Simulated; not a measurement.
# Ag4Sc, a composed functional: a self-consistent calculation at fixed positions

Program: an electronic-structure code (development build), plane waves with its own PAW datasets. The cell is a slab in vacuum. It was generated, and needn't be a real material.

## Input

Lengths are in Å, energies in eV and positions fractional. Keys for the starting density, mixing and convergence are left out.

```yaml
crystal:
  lattice:
    - [5.062269, 0.0, 0.0]
    - [0.834439, -5.073419, 0.0]
    - [0.0, 0.0, 19.72627328]
  atoms:
    - { symbol: Ag, position: [0.891092, 0.042953, 0.56910259] }
    - { symbol: Ag, position: [0.942292, 0.527685, 0.48926756] }
    - { symbol: Ag, position: [0.525567, 0.291228, 0.46199005] }
    - { symbol: Ag, position: [0.377625, 0.767543, 0.52919762] }
    - { symbol: Sc, position: [0.023383, 0.040405, 0.43089741] }
kpoints:
  mp_grid: { grid: [4, 4, 1], shift: [0.5, 0.0, 0.0] }
magnetization:
  spin_polarized: false
scf:
  occupations: { method: fermi_dirac }
  lower_state_search: "off"
hamiltonian:
  pseudopotentials: { kind: paw }
  xc: { exchange: r2scan, correlation: pbe }
efield:
  axis: 3
  dipole_correction: true
  amplitude: -0.286
basis:
  ecutwfc: 500
```

## Result

- Free energy: -32550.6622 eV per cell, -6510.1324 eV per atom (its zero depends on the PAW datasets)
- Energy extrapolated to zero smearing: -32550.6100 eV per cell
- Valence electrons: 87
- k-points at the start of the run: 8
- Spin: not polarised

Electrons near each atom are the smooth valence density's integral over a sphere (radii in Å: Ag 1.40, Sc 1.40). The spheres may overlap, only waves up to 11 Å⁻¹ are summed, and the values aren't ionic charges.

| Atom | Electrons |
|---|---|
| Ag 1 | 17.98 |
| Ag 2 | 18.10 |
| Ag 3 | 18.08 |
| Ag 4 | 18.01 |
| Sc 5 | 9.35 |

Long-wave Fourier components of the smooth valence density, as its integral over the cell times exp(-iG·r), in electrons:

| h k l | d, Å | Re | Im |
|---|---|---|---|
| 0 0 1 | 19.726 | -82.4 | 1.17 |
| 0 0 2 | 9.863 | 69.8 | -1.88 |
| 0 0 3 | 6.575 | -52.1 | 1.75 |
| 0 1 0 | 5.073 | 5.39 | -3.30 |
| 1 0 0 | 4.995 | 8.32 | 6.05 |
| 0 0 4 | 4.932 | 33.0 | -0.67 |
| 0 1 1 | 4.913 | -8.86 | 8.09 |
| 0 1 -1 | 4.913 | 2.21 | -3.11 |
| 1 0 1 | 4.842 | -8.65 | -2.73 |
| 1 0 -1 | 4.842 | -5.33 | -7.83 |
| 0 1 2 | 4.512 | 8.34 | -10.5 |
| 0 1 -2 | 4.512 | -12.8 | 9.92 |
| 1 0 2 | 4.456 | 5.93 | -1.26 |
| 1 0 -2 | 4.456 | 0.91 | 7.63 |

This state isn't known to be the ground state.
